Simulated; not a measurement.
# WEu, PBE +U: a self-consistent calculation at fixed positions

Program: an electronic-structure code (development build), plane waves with its own PAW datasets. The cell is a known structure type with other elements put in, at an estimated volume. It was generated, and needn't be a real material.

## Input

Lengths are in Å, energies in eV and positions fractional. Keys for the starting density, mixing and convergence are left out.

```yaml
crystal:
  lattice:
    - [0.0, 2.81516857, 2.81516857]
    - [2.81516857, 0.0, 2.81516857]
    - [2.81516857, 2.81516857, 0.0]
  atoms:
    - { symbol: W, position: [0.0, 0.0, 0.0] }
    - { symbol: Eu, position: [0.5, 0.5, 0.5] }
kpoints:
  mp_grid: { grid: [6, 6, 6], shift: [0.0, 0.0, 0.0] }
magnetization:
  spin_polarized: true
scf:
  occupations: { method: fermi_dirac }
hamiltonian:
  pseudopotentials: { kind: paw }
  xc: pbe
  hubbard:
    projectors: all-electron-ortho-atomic
    sites: [{ species: Eu, l: f, u_eff: 7.37 }]
basis:
  ecutwfc: 420
```

## Result

- Free energy: -19145.6632 eV per cell, -9572.8316 eV per atom (its zero depends on the PAW datasets)
- Energy extrapolated to zero smearing: -19145.6107 eV per cell
- Valence electrons: 31
- k-points at the start of the run: 16
- Spin: collinear
- Total spin moment of the cell: about 6.6 μB

Electrons near each atom are the smooth valence density's integral over a sphere (radii in Å: W 1.40, Eu 1.40). The spheres may overlap, only waves up to 11 Å⁻¹ are summed, and the values aren't ionic charges. The spin moments are the program's own, from other spheres that don't overlap.

| Atom | Electrons | Spin moment, μB |
|---|---|---|
| W 1 | 12.39 | -0.29 |
| Eu 2 | 15.35 | 6.70 |

Eigenvalues of the Hubbard occupation matrices (spin up; spin down):

- Eu 2 4f: 0.96 0.96 0.96 0.96 0.96 0.96 1.00; 0.00 0.00 0.00 0.00 0.00 0.00 0.00

Long-wave Fourier components of the smooth valence density, as its integral over the cell times exp(-iG·r), in electrons:

| h k l | d, Å | Re | Im |
|---|---|---|---|
| 0 1 0 | 3.251 | -2.49 | 0.00 |
| 1 0 0 | 3.251 | -2.49 | 0.00 |
| 0 0 1 | 3.251 | -2.49 | 0.00 |
| 1 1 1 | 3.251 | -2.49 | 0.00 |
| 0 1 1 | 2.815 | 15.9 | 0.00 |
| 1 0 1 | 2.815 | 15.9 | 0.00 |
| 1 1 0 | 2.815 | 15.9 | 0.00 |
| 0 1 -1 | 1.991 | 9.81 | 0.00 |
| 1 0 -1 | 1.991 | 9.81 | 0.00 |
| 1 1 2 | 1.991 | 9.81 | 0.00 |
| 1 2 1 | 1.991 | 9.81 | 0.00 |
| 1 -1 0 | 1.991 | 9.81 | 0.00 |
| 2 1 1 | 1.991 | 9.81 | 0.00 |
| 0 2 1 | 1.698 | -1.67 | 0.00 |

This state isn't known to be the ground state.
